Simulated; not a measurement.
# S4Sr6Au2, revPBE with spin-orbit coupling: a self-consistent calculation at fixed positions

Program: an electronic-structure code (development build), plane waves with its own PAW datasets. The cell is a known structure type with other elements put in, at an estimated volume. It was generated, and needn't be a real material.

## Input

Lengths are in Å, energies in eV and positions fractional. Keys for the starting density, mixing and convergence are left out.

```yaml
crystal:
  lattice:
    - [4.150549, 2.39632, 6.051678]
    - [-4.150549, 2.39632, 6.051678]
    - [0.0, -4.79264, 6.051678]
  atoms:
    - { symbol: S, position: [0.138, 0.138, 0.138] }
    - { symbol: S, position: [0.362, 0.362, 0.362] }
    - { symbol: S, position: [0.862, 0.862, 0.862] }
    - { symbol: S, position: [0.638, 0.638, 0.638] }
    - { symbol: Sr, position: [0.97, 0.53, 0.25] }
    - { symbol: Sr, position: [0.25, 0.97, 0.53] }
    - { symbol: Sr, position: [0.53, 0.25, 0.97] }
    - { symbol: Sr, position: [0.03, 0.47, 0.75] }
    - { symbol: Sr, position: [0.75, 0.03, 0.47] }
    - { symbol: Sr, position: [0.47, 0.75, 0.03] }
    - { symbol: Au, position: [0.0, 0.0, 0.0] }
    - { symbol: Au, position: [0.5, 0.5, 0.5] }
kpoints:
  mp_grid: { grid: [3, 3, 3], shift: [0.0, 0.0, 0.0] }
magnetization:
  noncollinear: true
  spin_orbit: true
scf:
  occupations: { method: fermi_dirac, width: 0.0721 }
hamiltonian:
  pseudopotentials: { kind: paw_fr }
  xc: revpbe
basis:
  ecutwfc: 420
```

## Result

- Free energy: -51322.2772 eV per cell, -4276.8564 eV per atom (its zero depends on the PAW datasets)
- Energy extrapolated to zero smearing: -51322.1629 eV per cell
- Valence electrons: 122
- k-points at the start of the run: 6
- Spin: spinor wavefunctions, with every site's spin moment under 0.01 μB

Electrons near each atom are the smooth valence density's integral over a sphere (radii in Å: S 1.32, Sr 1.40, Au 1.40). The spheres may overlap, only waves up to 11 Å⁻¹ are summed, and the values aren't ionic charges.

| Atom | Electrons |
|---|---|
| S 1 | 5.33 |
| S 2 | 5.33 |
| S 3 | 5.33 |
| S 4 | 5.33 |
| Sr 5 | 8.02 |
| Sr 6 | 8.02 |
| Sr 7 | 8.02 |
| Sr 8 | 8.02 |
| Sr 9 | 8.02 |
| Sr 10 | 8.02 |
| Au 11 | 17.86 |
| Au 12 | 17.86 |

Long-wave Fourier components of the smooth valence density, as its integral over the cell times exp(-iG·r), in electrons:

| h k l | d, Å | Re | Im |
|---|---|---|---|
| 0 1 1 | 5.636 | 20.3 | 0.00 |
| 1 0 1 | 5.636 | 20.3 | 0.00 |
| 1 1 0 | 5.636 | 20.3 | 0.00 |
| 0 1 -1 | 4.151 | 28.9 | 0.00 |
| 1 0 -1 | 4.151 | 28.9 | 0.00 |
| 1 -1 0 | 4.151 | 28.9 | 0.00 |
| 1 1 2 | 3.838 | 21.5 | 0.00 |
| 1 2 1 | 3.838 | 21.5 | 0.00 |
| 2 1 1 | 3.838 | 21.5 | 0.00 |
| 0 1 2 | 3.423 | 24.8 | 0.00 |
| 0 2 1 | 3.423 | -24.8 | 0.00 |
| 2 0 1 | 3.423 | 24.8 | 0.00 |
| 1 0 2 | 3.423 | -24.8 | 0.00 |
| 1 2 0 | 3.423 | 24.8 | 0.00 |

This state isn't known to be the ground state.
